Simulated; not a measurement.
# Br6S2Au, PBE: a self-consistent calculation at fixed positions

Program: an electronic-structure code (development build), plane waves with its own PAW datasets. The cell is a known structure type with other elements put in, then strained and with its atoms displaced. It was generated, and needn't be a real material.

## Input

Lengths are in Å, energies in eV and positions fractional. Keys for the starting density, mixing and convergence are left out.

```yaml
crystal:
  lattice:
    - [4.515192, -0.045608, 0.014329]
    - [-0.629201, 6.976043, -0.039503]
    - [-1.150911, -2.183654, 8.049779]
  atoms:
    - { symbol: Br, position: [0.26641, 0.190315, 0.453542] }
    - { symbol: Br, position: [0.733225, 0.814535, 0.555608] }
    - { symbol: S, position: [0.294669, 0.236785, 0.219749] }
    - { symbol: S, position: [0.69803, 0.75725, 0.769889] }
    - { symbol: Br, position: [0.309182, 0.149969, 0.84545] }
    - { symbol: Br, position: [0.683674, 0.859696, 0.152144] }
    - { symbol: Au, position: [0.002655, 0.016934, 0.007989] }
    - { symbol: Br, position: [0.083975, 0.47821, 0.220746] }
    - { symbol: Br, position: [0.903028, 0.497585, 0.793047] }
kpoints:
  mp_grid: { grid: [4, 3, 3], shift: [0.0, 0.5, 0.0] }
magnetization:
  spin_polarized: false
scf:
  occupations: { method: fermi_dirac }
  lower_state_search: "off"
hamiltonian:
  pseudopotentials: { kind: paw }
  xc: pbe
basis:
  ecutwfc: 420
```

## Result

- Free energy: -31650.6848 eV per cell, -3516.7428 eV per atom (its zero depends on the PAW datasets)
- Energy extrapolated to zero smearing: -31650.6359 eV per cell
- Valence electrons: 73
- k-points at the start of the run: 19
- Spin: not polarised

Electrons near each atom are the smooth valence density's integral over a sphere (radii in Å: Br 1.40, S 1.32, Au 1.40). The spheres may overlap, only waves up to 11 Å⁻¹ are summed, and the values aren't ionic charges.

| Atom | Electrons |
|---|---|
| Br 1 | 6.21 |
| Br 2 | 6.35 |
| S 3 | 5.90 |
| S 4 | 5.73 |
| Br 5 | 6.18 |
| Br 6 | 6.18 |
| Au 7 | 18.22 |
| Br 8 | 6.29 |
| Br 9 | 6.12 |

Long-wave Fourier components of the smooth valence density, as its integral over the cell times exp(-iG·r), in electrons:

| h k l | d, Å | Re | Im |
|---|---|---|---|
| 0 0 1 | 8.041 | 17.4 | -0.54 |
| 0 1 0 | 6.714 | 17.6 | -2.97 |
| 0 1 -1 | 6.007 | 20.1 | -1.05 |
| 0 1 1 | 4.585 | 7.76 | -2.81 |
| 1 0 0 | 4.433 | 15.7 | -0.09 |
| 1 0 -1 | 4.179 | 22.2 | 0.93 |
| 0 0 2 | 4.021 | 3.60 | -1.65 |
| 1 -1 0 | 3.960 | 25.3 | 1.87 |
| 0 1 -2 | 3.947 | 13.3 | 1.31 |
| 1 0 1 | 3.641 | 6.97 | -1.05 |
| 1 -1 1 | 3.572 | 15.0 | 0.76 |
| 1 1 -1 | 3.562 | 7.52 | -1.56 |
| 1 -1 -1 | 3.534 | 2.72 | 1.35 |
| 1 1 0 | 3.485 | -12.6 | -2.44 |

This state isn't known to be the ground state.
